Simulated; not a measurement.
# Zn2ZrH2O6, a composed functional: a self-consistent calculation at fixed positions

Program: an electronic-structure code (development build), plane waves with its own PAW datasets. The cell is a known structure type with other elements put in, at an estimated volume. It was generated, and needn't be a real material.

## Input

Lengths are in Å, energies in eV and positions fractional. Keys for the starting density, mixing and convergence are left out.

```yaml
crystal:
  lattice:
    - [5.329113, 0.0, 0.0]
    - [-2.664557, 4.615152, 0.0]
    - [0.0, 0.0, 5.487472]
  atoms:
    - { symbol: Zn, position: [0.3333, 0.6667, 0.298] }
    - { symbol: Zn, position: [0.6667, 0.3333, 0.702] }
    - { symbol: Zr, position: [0.0, 0.0, 0.0] }
    - { symbol: H, position: [0.3333, 0.6667, 0.554] }
    - { symbol: H, position: [0.6667, 0.3333, 0.446] }
    - { symbol: O, position: [0.18, 0.82, 0.214] }
    - { symbol: O, position: [0.18, 0.36, 0.214] }
    - { symbol: O, position: [0.64, 0.82, 0.214] }
    - { symbol: O, position: [0.82, 0.18, 0.786] }
    - { symbol: O, position: [0.82, 0.64, 0.786] }
    - { symbol: O, position: [0.36, 0.18, 0.786] }
kpoints:
  mp_grid: { grid: [4, 4, 4], shift: [0.0, 0.0, 0.0] }
magnetization:
  spin_polarized: false
scf:
  occupations: { method: fermi_dirac }
  lower_state_search: "off"
hamiltonian:
  pseudopotentials: { kind: paw }
  xc: { exchange: { pbe: 0.51, slater: 0.49 }, correlation: lyp }
basis:
  ecutwfc: 420
```

## Result

- Free energy: -14002.7541 eV per cell, -1272.9776 eV per atom (its zero depends on the PAW datasets)
- Energy extrapolated to zero smearing: -14002.6103 eV per cell
- Valence electrons: 74
- k-points at the start of the run: 24
- Spin: not polarised

Electrons near each atom are the smooth valence density's integral over a sphere (radii in Å: Zn 1.40, Zr 1.40, H 0.66, O 0.95). The spheres may overlap, only waves up to 11 Å⁻¹ are summed, and the values aren't ionic charges.

| Atom | Electrons |
|---|---|
| Zn 1 | 16.58 |
| Zn 2 | 16.58 |
| Zr 3 | 10.68 |
| H 4 | 0.61 |
| H 5 | 0.61 |
| O 6 | 5.89 |
| O 7 | 5.89 |
| O 8 | 5.89 |
| O 9 | 5.89 |
| O 10 | 5.89 |
| O 11 | 5.89 |

Long-wave Fourier components of the smooth valence density, as its integral over the cell times exp(-iG·r), in electrons:

| h k l | d, Å | Re | Im |
|---|---|---|---|
| 0 0 1 | 5.487 | 8.86 | 0.00 |
| 1 0 0 | 4.615 | 0.10 | 0.00 |
| 0 1 0 | 4.615 | 0.10 | 0.00 |
| 1 -1 0 | 4.615 | 0.09 | 0.00 |
| 1 0 1 | 3.532 | -13.6 | 0.00 |
| 1 0 -1 | 3.532 | 34.8 | 0.00 |
| 0 1 1 | 3.532 | 34.8 | 0.00 |
| 0 1 -1 | 3.532 | -13.6 | 0.00 |
| 1 -1 1 | 3.532 | 34.8 | 0.00 |
| 1 -1 -1 | 3.532 | -13.6 | 0.00 |
| 0 0 2 | 2.744 | -29.2 | 0.00 |
| 1 1 0 | 2.665 | 13.7 | 0.00 |
| 2 -1 0 | 2.665 | 13.7 | 0.00 |
| 1 -2 0 | 2.665 | 13.7 | 0.00 |

This state isn't known to be the ground state.
